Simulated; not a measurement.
# Sr2PdBrO2, PBE: a self-consistent calculation at fixed positions

Program: an electronic-structure code (development build), plane waves with its own PAW datasets. The cell is a known structure type with other elements put in, then strained and with its atoms displaced. It was generated, and needn't be a real material.

## Input

Lengths are in Å, energies in eV and positions fractional. Keys for the starting density, mixing and convergence are left out.

```yaml
crystal:
  lattice:
    - [2.063848, 3.6422, 0.005269]
    - [-1.955383, 3.579578, -0.047499]
    - [-1.866898, 1.114724, 9.712523]
  atoms:
    - { symbol: Sr, position: [0.752267, 0.519091, 0.245987] }
    - { symbol: Sr, position: [0.281511, 0.462303, 0.757903] }
    - { symbol: Pd, position: [0.502705, 0.995019, 0.507913] }
    - { symbol: Br, position: [0.983725, 0.016629, 0.998497] }
    - { symbol: O, position: [0.461181, 0.096097, 0.312148] }
    - { symbol: O, position: [0.577966, 0.849107, 0.685636] }
kpoints:
  mp_grid: { grid: [5, 5, 2], shift: [0.5, 0.0, 0.0] }
magnetization:
  spin_polarized: false
scf:
  occupations: { method: fermi_dirac }
  lower_state_search: "off"
hamiltonian:
  pseudopotentials: { kind: paw }
  xc: pbe
basis:
  ecutwfc: 420
```

## Result

- Free energy: -17984.8271 eV per cell, -2997.4712 eV per atom (its zero depends on the PAW datasets)
- Energy extrapolated to zero smearing: -17984.7210 eV per cell
- Valence electrons: 57
- k-points at the start of the run: 26
- Spin: not polarised

Electrons near each atom are the smooth valence density's integral over a sphere (radii in Å: Sr 1.40, Pd 1.40, Br 1.40, O 0.95). The spheres may overlap, only waves up to 11 Å⁻¹ are summed, and the values aren't ionic charges.

| Atom | Electrons |
|---|---|
| Sr 1 | 8.12 |
| Sr 2 | 8.08 |
| Pd 3 | 17.95 |
| Br 4 | 6.11 |
| O 5 | 5.70 |
| O 6 | 5.80 |

Long-wave Fourier components of the smooth valence density, as its integral over the cell times exp(-iG·r), in electrons:

| h k l | d, Å | Re | Im |
|---|---|---|---|
| 0 0 1 | 9.743 | -14.6 | 0.85 |
| 0 0 2 | 4.872 | -1.59 | -1.14 |
| 1 1 0 | 3.588 | -19.4 | -0.60 |
| 1 0 0 | 3.538 | -19.5 | 1.85 |
| 1 1 1 | 3.494 | 12.7 | 0.64 |
| 1 0 -1 | 3.442 | 12.3 | 0.89 |
| 0 1 1 | 3.429 | -16.5 | -1.66 |
| 0 1 0 | 3.393 | 12.5 | 0.56 |
| 1 1 -1 | 3.252 | 25.5 | 0.35 |
| 0 0 3 | 3.248 | -1.32 | 2.21 |
| 1 0 1 | 3.220 | 25.6 | -1.62 |
| 0 1 2 | 3.097 | 24.3 | -0.72 |
| 1 1 2 | 3.054 | -5.17 | 1.26 |
| 0 1 -1 | 3.019 | -7.25 | -0.83 |

This state isn't known to be the ground state.
